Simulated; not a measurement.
# Sn2Ta6, PBE: a self-consistent calculation at fixed positions

Program: an electronic-structure code (development build), plane waves with its own PAW datasets. The cell is strained, with displaced atoms. It was generated, and needn't be a real material.

## Input

Lengths are in Å, energies in eV and positions fractional. Keys for the starting density, mixing and convergence are left out.

```yaml
crystal:
  lattice:
    - [5.305384, 0.004165, -0.001933]
    - [0.004165, 5.309556, 0.007846]
    - [-0.001933, 0.007846, 5.288948]
  atoms:
    - { symbol: Sn, position: [0.991424, 0.997272, 0.998705] }
    - { symbol: Sn, position: [0.522564, 0.504502, 0.48605] }
    - { symbol: Ta, position: [0.257051, 0.998797, 0.493693] }
    - { symbol: Ta, position: [0.500741, 0.757958, 0.990951] }
    - { symbol: Ta, position: [0.774934, 0.99324, 0.503848] }
    - { symbol: Ta, position: [0.471194, 0.255045, 0.986496] }
    - { symbol: Ta, position: [0.994835, 0.474116, 0.73926] }
    - { symbol: Ta, position: [0.012408, 0.506312, 0.227616] }
kpoints:
  mp_grid: { grid: [4, 4, 4], shift: [0.0, 0.5, 0.0] }
magnetization:
  spin_polarized: false
scf:
  occupations: { method: fermi_dirac }
  lower_state_search: "off"
hamiltonian:
  pseudopotentials: { kind: paw }
  xc: pbe
basis:
  ecutwfc: 420
```

## Result

- Free energy: -71641.9949 eV per cell, -8955.2494 eV per atom (its zero depends on the PAW datasets)
- Energy extrapolated to zero smearing: -71641.8721 eV per cell
- Valence electrons: 106
- k-points at the start of the run: 32
- Spin: not polarised

Electrons near each atom are the smooth valence density's integral over a sphere (radii in Å: Sn 1.40, Ta 1.40). The spheres may overlap, only waves up to 11 Å⁻¹ are summed, and the values aren't ionic charges.

| Atom | Electrons |
|---|---|
| Sn 1 | 12.64 |
| Sn 2 | 12.59 |
| Ta 3 | 11.29 |
| Ta 4 | 11.29 |
| Ta 5 | 11.33 |
| Ta 6 | 11.30 |
| Ta 7 | 11.32 |
| Ta 8 | 11.31 |

Long-wave Fourier components of the smooth valence density, as its integral over the cell times exp(-iG·r), in electrons:

| h k l | d, Å | Re | Im |
|---|---|---|---|
| 0 1 0 | 5.309 | 0.33 | -0.24 |
| 1 0 0 | 5.305 | 1.40 | -0.16 |
| 0 0 1 | 5.289 | 0.77 | 0.48 |
| 1 1 0 | 3.756 | 1.77 | -1.73 |
| 0 1 1 | 3.753 | 4.21 | 0.46 |
| 1 -1 0 | 3.750 | 5.40 | 0.69 |
| 1 0 -1 | 3.747 | 3.68 | -2.22 |
| 1 0 1 | 3.744 | 1.28 | -2.44 |
| 0 1 -1 | 3.742 | 0.36 | -1.22 |
| 1 1 1 | 3.065 | -0.94 | 1.46 |
| 1 -1 -1 | 3.063 | 0.66 | 2.02 |
| 1 1 -1 | 3.060 | -3.66 | 2.87 |
| 1 -1 1 | 3.055 | -1.27 | 1.00 |
| 0 2 0 | 2.655 | 25.6 | 2.68 |

This state isn't known to be the ground state.
